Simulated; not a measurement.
# Rb3F6Tl, BLYP: a self-consistent calculation at fixed positions

Program: an electronic-structure code (development build), plane waves with its own PAW datasets. The cell is strained, with displaced atoms. It was generated, and needn't be a real material.

## Input

Lengths are in Å, energies in eV and positions fractional. Keys for the starting density, mixing and convergence are left out.

```yaml
crystal:
  lattice:
    - [-0.032875, 6.420956, -0.003098]
    - [6.365919, -0.032875, 0.014848]
    - [3.155801, 3.196278, -4.58432]
  atoms:
    - { symbol: Rb, position: [0.500507, 0.526059, 0.986791] }
    - { symbol: F, position: [0.20214, 0.197848, 0.613724] }
    - { symbol: F, position: [0.792781, 0.793749, 0.410211] }
    - { symbol: Rb, position: [0.732438, 0.207917, 0.533341] }
    - { symbol: Rb, position: [0.248032, 0.748439, 0.467725] }
    - { symbol: F, position: [0.042479, 0.328658, 0.942992] }
    - { symbol: F, position: [0.286119, 0.983866, 0.005514] }
    - { symbol: F, position: [0.000234, 0.699145, 0.980103] }
    - { symbol: F, position: [0.712132, 0.019177, 0.016673] }
    - { symbol: Tl, position: [0.000604, 0.008389, 0.011863] }
kpoints:
  mp_grid: { grid: [4, 4, 4], shift: [0.5, 0.5, 0.0] }
magnetization:
  spin_polarized: false
scf:
  occupations: { method: fermi_dirac, width: 0.0492 }
  lower_state_search: "off"
hamiltonian:
  pseudopotentials: { kind: paw }
  xc: blyp
basis:
  ecutwfc: 420
```

## Result

- Free energy: -26174.5352 eV per cell, -2617.4535 eV per atom (its zero depends on the PAW datasets)
- Energy extrapolated to zero smearing: -26174.5352 eV per cell
- Valence electrons: 82
- k-points at the start of the run: 32
- Spin: not polarised

Electrons near each atom are the smooth valence density's integral over a sphere (radii in Å: Rb 1.40, F 0.96, Tl 1.40). The spheres may overlap, only waves up to 11 Å⁻¹ are summed, and the values aren't ionic charges.

| Atom | Electrons |
|---|---|
| Rb 1 | 7.44 |
| F 2 | 6.85 |
| F 3 | 6.85 |
| Rb 4 | 7.48 |
| Rb 5 | 7.54 |
| F 6 | 6.86 |
| F 7 | 6.89 |
| F 8 | 6.74 |
| F 9 | 6.86 |
| Tl 10 | 13.37 |

Long-wave Fourier components of the smooth valence density, as its integral over the cell times exp(-iG·r), in electrons:

| h k l | d, Å | Re | Im |
|---|---|---|---|
| 1 0 1 | 5.264 | 16.6 | -0.04 |
| 1 0 0 | 5.259 | 16.6 | -1.83 |
| 0 1 0 | 5.242 | 17.0 | 1.29 |
| 0 1 1 | 5.220 | 18.1 | -2.41 |
| 0 0 1 | 4.590 | 18.5 | 2.80 |
| 1 -1 0 | 4.544 | 8.14 | 2.29 |
| 1 1 1 | 4.497 | 9.67 | -4.50 |
| 1 -1 1 | 3.236 | 3.60 | 0.33 |
| 1 -1 -1 | 3.223 | 5.51 | 0.13 |
| 1 1 0 | 3.217 | 3.81 | 1.54 |
| 2 0 1 | 3.210 | 33.4 | 0.62 |
| 1 1 2 | 3.208 | 7.57 | 0.35 |
| 0 2 1 | 3.183 | 34.0 | -1.80 |
| 1 0 2 | 2.763 | 4.70 | 3.53 |

This state isn't known to be the ground state.
